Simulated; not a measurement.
# SnCaAu, PBE: a self-consistent calculation at fixed positions

Program: an electronic-structure code (development build), plane waves with its own PAW datasets. The cell is a known structure type with other elements put in, at an estimated volume. It was generated, and needn't be a real material.

## Input

Lengths are in Å, energies in eV and positions fractional. Keys for the starting density, mixing and convergence are left out.

```yaml
crystal:
  lattice:
    - [0.0, 3.275375, 3.275375]
    - [3.275375, 0.0, 3.275375]
    - [3.275375, 3.275375, 0.0]
  atoms:
    - { symbol: Sn, position: [0.0, 0.0, 0.0] }
    - { symbol: Ca, position: [0.5, 0.5, 0.5] }
    - { symbol: Au, position: [0.25, 0.25, 0.25] }
kpoints:
  mp_grid: { grid: [5, 5, 5], shift: [0.0, 0.0, 0.0] }
magnetization:
  spin_polarized: false
scf:
  occupations: { method: cold, width: 0.0328 }
  lower_state_search: "off"
hamiltonian:
  pseudopotentials: { kind: paw }
  xc: pbe
basis:
  ecutwfc: 420
```

## Result

- Free energy: -20992.1756 eV per cell, -6997.3919 eV per atom (its zero depends on the PAW datasets)
- Energy extrapolated to zero smearing: -20992.1755 eV per cell
- Valence electrons: 43
- k-points at the start of the run: 10
- Spin: not polarised

Electrons near each atom are the smooth valence density's integral over a sphere (radii in Å: Sn 1.40, Ca 1.40, Au 1.40). The spheres may overlap, only waves up to 11 Å⁻¹ are summed, and the values aren't ionic charges.

| Atom | Electrons |
|---|---|
| Sn 1 | 12.34 |
| Ca 2 | 8.63 |
| Au 3 | 18.03 |

Long-wave Fourier components of the smooth valence density, as the integral over the cell of the density times exp(-iG·r), in electrons:

| h k l | d, Å | Re | Im |
|---|---|---|---|
| 0 0 1 | 3.782 | 3.03 | -13.9 |
| 0 1 0 | 3.782 | 3.03 | -13.9 |
| 1 0 0 | 3.782 | 3.03 | -13.9 |
| 1 1 1 | 3.782 | 3.03 | 13.9 |
| 0 1 1 | 3.275 | 2.19 | 0.00 |
| 1 0 1 | 3.275 | 2.19 | 0.00 |
| 1 1 0 | 3.275 | 2.19 | 0.00 |
| 0 1 -1 | 2.316 | 19.3 | 0.00 |
| 1 0 -1 | 2.316 | 19.3 | 0.00 |
| 1 1 2 | 2.316 | 19.3 | 0.00 |
| 1 -1 0 | 2.316 | 19.3 | 0.00 |
| 1 2 1 | 2.316 | 19.3 | 0.00 |
| 2 1 1 | 2.316 | 19.3 | 0.00 |
| 0 1 2 | 1.975 | 1.58 | 6.79 |

This state isn't known to be the ground state.
